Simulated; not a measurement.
# LuB2Ir3, a composed functional: a self-consistent calculation at fixed positions

Program: an electronic-structure code (development build), plane waves with its own PAW datasets. The cell is a known structure type with other elements put in, then strained and with its atoms displaced. It was generated, and needn't be a real material.

## Input

Lengths are in Å, energies in eV and positions fractional. Keys for the starting density, mixing and convergence are left out.

```yaml
crystal:
  lattice:
    - [5.034523, -0.048563, -0.054762]
    - [-2.559318, 4.579214, 0.125307]
    - [-0.033515, 0.069205, 3.094949]
  atoms:
    - { symbol: Lu, position: [0.989, 0.020429, 0.988302] }
    - { symbol: B, position: [0.298657, 0.61164, 0.059569] }
    - { symbol: B, position: [0.675012, 0.369764, 0.969619] }
    - { symbol: Ir, position: [0.490638, 0.041655, 0.563113] }
    - { symbol: Ir, position: [0.455021, 0.477569, 0.559526] }
    - { symbol: Ir, position: [0.02099, 0.532396, 0.484762] }
kpoints:
  mp_grid: { grid: [3, 2, 4], shift: [0, 0, 0] }
magnetization:
  spin_polarized: false
scf:
  occupations: { method: gaussian, width: 0.0677 }
hamiltonian:
  pseudopotentials: { kind: paw }
  xc: { exchange: pbe, correlation: pbe, exx: { coeff: 0.088 } }
basis:
  ecutwfc: 420
```

## Result

The hybrid ran on the mesh above. Its free energy and density were then corrected to a 4×4×6 mesh, by adding the change that a PBE run showed between the two meshes.

- Free energy: -50848.0330 eV per cell, -8474.6722 eV per atom (its zero depends on the PAW datasets)
- Valence electrons: 82
- k-points at the start of the run: 14
- Spin: not polarised

Electrons near each atom are the smooth valence density's integral over a sphere (radii in Å: Lu 1.40, B 1.15, Ir 1.40). The spheres may overlap, only waves up to 11 Å⁻¹ are summed, and the values aren't ionic charges.

| Atom | Electrons |
|---|---|
| Lu 1 | 23.18 |
| B 2 | 3.97 |
| B 3 | 3.71 |
| Ir 4 | 16.64 |
| Ir 5 | 17.21 |
| Ir 6 | 17.09 |

Long-wave Fourier components of the smooth valence density, as the integral over the cell of the density times exp(-iG·r), in electrons:

| h k l | d, Å | Re | Im |
|---|---|---|---|
| 0 1 0 | 4.551 | 4.19 | -5.50 |
| 1 -1 0 | 4.439 | 6.10 | 0.78 |
| 1 0 0 | 4.371 | 6.26 | -4.88 |
| 0 0 1 | 3.092 | -8.93 | 7.81 |
| 1 -2 0 | 2.619 | 9.28 | 2.45 |
| 0 1 1 | 2.611 | 24.8 | 1.58 |
| 1 -1 -1 | 2.586 | 21.6 | 2.89 |
| 1 1 0 | 2.578 | 8.80 | 7.38 |
| 1 0 1 | 2.527 | 21.6 | -1.05 |
| 1 0 -1 | 2.521 | 21.0 | 10.4 |
| 2 -1 0 | 2.517 | 8.55 | 4.36 |
| 0 1 -1 | 2.507 | 19.9 | -2.85 |
| 1 -1 1 | 2.491 | 22.6 | 6.73 |
| 0 2 0 | 2.276 | 33.1 | -8.06 |

This state isn't known to be the ground state.
